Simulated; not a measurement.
# PSiO4, r2SCAN: a self-consistent calculation at fixed positions

Program: an electronic-structure code (development build), plane waves with its own PAW datasets. The cell is a known structure type with other elements put in, then strained and with its atoms displaced. It was generated, and needn't be a real material.

## Input

Lengths are in Å, energies in eV and positions fractional. Keys for the starting density, mixing and convergence are left out.

```yaml
crystal:
  lattice:
    - [0.027272, 4.61815, -0.025317]
    - [4.675339, 0.027272, 0.045119]
    - [2.316727, 2.342114, -3.598989]
  atoms:
    - { symbol: P, position: [0.988974, 0.009681, 0.008496] }
    - { symbol: Si, position: [0.773473, 0.250855, 0.502361] }
    - { symbol: O, position: [0.391706, 0.264645, 0.719499] }
    - { symbol: O, position: [0.748932, 0.13441, 0.258765] }
    - { symbol: O, position: [0.891308, 0.002837, 0.714725] }
    - { symbol: O, position: [0.998349, 0.60958, 0.263735] }
kpoints:
  mp_grid: { grid: [5, 5, 5], shift: [0.0, 0.0, 0.5] }
magnetization:
  spin_polarized: false
scf:
  occupations: { method: fermi_dirac }
  lower_state_search: "off"
hamiltonian:
  pseudopotentials: { kind: paw }
  xc: r2scan
basis:
  ecutwfc: 500
```

## Result

- Free energy: -3672.0132 eV per cell, -612.0022 eV per atom (its zero depends on the PAW datasets)
- Energy extrapolated to zero smearing: -3671.9756 eV per cell
- Valence electrons: 33
- k-points at the start of the run: 63
- Spin: not polarised

Electrons near each atom are the smooth valence density's integral over a sphere (radii in Å: P 1.39, Si 1.40, O 0.95). The spheres may overlap, only waves up to 11 Å⁻¹ are summed, and the values aren't ionic charges.

| Atom | Electrons |
|---|---|
| P 1 | 7.62 |
| Si 2 | 9.25 |
| O 3 | 6.00 |
| O 4 | 6.10 |
| O 5 | 6.07 |
| O 6 | 6.03 |

Long-wave Fourier components of the smooth valence density, as its integral over the cell times exp(-iG·r), in electrons:

| h k l | d, Å | Re | Im |
|---|---|---|---|
| 0 1 0 | 3.958 | 6.43 | -7.52 |
| 1 0 1 | 3.909 | 6.64 | -6.99 |
| 0 1 1 | 3.889 | 5.97 | 7.35 |
| 1 0 0 | 3.870 | 7.58 | 6.89 |
| 0 0 1 | 3.608 | -2.09 | -0.29 |
| 1 1 1 | 3.305 | -0.18 | -0.43 |
| 1 -1 0 | 3.266 | 0.38 | 0.18 |
| 1 -1 1 | 2.447 | 0.89 | 11.5 |
| 1 1 0 | 2.444 | 2.03 | 10.7 |
| 1 1 2 | 2.430 | 2.14 | -11.0 |
| 1 -1 -1 | 2.396 | 0.10 | -11.1 |
| 0 2 1 | 2.337 | -6.84 | 0.08 |
| 2 0 1 | 2.309 | -6.34 | -0.01 |
| 0 1 -1 | 2.156 | -3.12 | -2.59 |

This state isn't known to be the ground state.
